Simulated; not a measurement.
# Zr2P8Ge2, PBE: a self-consistent calculation at fixed positions

Program: an electronic-structure code (development build), plane waves with its own PAW datasets. The cell is a known structure type with other elements put in, at an estimated volume. It was generated, and needn't be a real material.

## Input

Lengths are in Å, energies in eV and positions fractional. Keys for the starting density, mixing and convergence are left out.

```yaml
crystal:
  lattice:
    - [0.0, 5.677226, 0.0]
    - [5.677226, 0.0, 0.0]
    - [2.838613, 2.838613, -6.154411]
  atoms:
    - { symbol: Zr, position: [0.5, 0.5, 0.0] }
    - { symbol: Zr, position: [0.25, 0.75, 0.5] }
    - { symbol: P, position: [0.2548, 0.3486, 0.8356] }
    - { symbol: P, position: [0.0986, 0.1596, 0.3356] }
    - { symbol: P, position: [0.9096, 0.8158, 0.8356] }
    - { symbol: P, position: [0.5658, 0.5048, 0.3356] }
    - { symbol: P, position: [0.4952, 0.9014, 0.6644] }
    - { symbol: P, position: [0.6514, 0.0904, 0.1644] }
    - { symbol: P, position: [0.8404, 0.4342, 0.6644] }
    - { symbol: P, position: [0.1842, 0.7452, 0.1644] }
    - { symbol: Ge, position: [0.0, 0.0, 0.0] }
    - { symbol: Ge, position: [0.75, 0.25, 0.5] }
kpoints:
  mp_grid: { grid: [4, 4, 3], shift: [0.0, 0.0, 0.0] }
magnetization:
  spin_polarized: false
scf:
  occupations: { method: tetrahedron }
  lower_state_search: "off"
hamiltonian:
  pseudopotentials: { kind: paw }
  xc: pbe
basis:
  ecutwfc: 420
```

## Result

- Free energy: -22997.8628 eV per cell, -1916.4886 eV per atom (its zero depends on the PAW datasets)
- Valence electrons: 92
- k-points at the start of the run: 26
- Spin: not polarised

Electrons near each atom are the smooth valence density's integral over a sphere (radii in Å: Zr 1.40, P 1.39, Ge 1.40). The spheres may overlap, only waves up to 11 Å⁻¹ are summed, and the values aren't ionic charges.

| Atom | Electrons |
|---|---|
| Zr 1 | 10.49 |
| Zr 2 | 10.49 |
| P 3 | 4.83 |
| P 4 | 4.83 |
| P 5 | 4.83 |
| P 6 | 4.83 |
| P 7 | 4.83 |
| P 8 | 4.83 |
| P 9 | 4.83 |
| P 10 | 4.83 |
| Ge 11 | 14.31 |
| Ge 12 | 14.31 |

Long-wave Fourier components of the smooth valence density, as its integral over the cell times exp(-iG·r), in electrons:

| h k l | d, Å | Re | Im |
|---|---|---|---|
| 0 1 0 | 5.155 | 3.10 | -3.10 |
| 0 1 1 | 5.155 | 3.11 | 3.11 |
| 1 0 0 | 5.155 | 3.11 | 3.11 |
| 1 0 1 | 5.155 | 3.10 | -3.10 |
| 1 1 0 | 3.362 | 33.6 | 0.00 |
| 1 1 2 | 3.362 | 33.6 | 0.00 |
| 1 -1 1 | 3.362 | 33.6 | 0.00 |
| 1 -1 -1 | 3.362 | 33.6 | 0.00 |
| 0 1 -1 | 3.325 | 6.02 | 6.02 |
| 1 0 -1 | 3.325 | 6.02 | -6.02 |
| 0 1 2 | 3.325 | 6.02 | -6.02 |
| 1 0 2 | 3.325 | 6.02 | 6.02 |
| 0 0 2 | 3.077 | 24.9 | 0.00 |
| 0 2 1 | 2.839 | 20.2 | 0.00 |

This state isn't known to be the ground state.
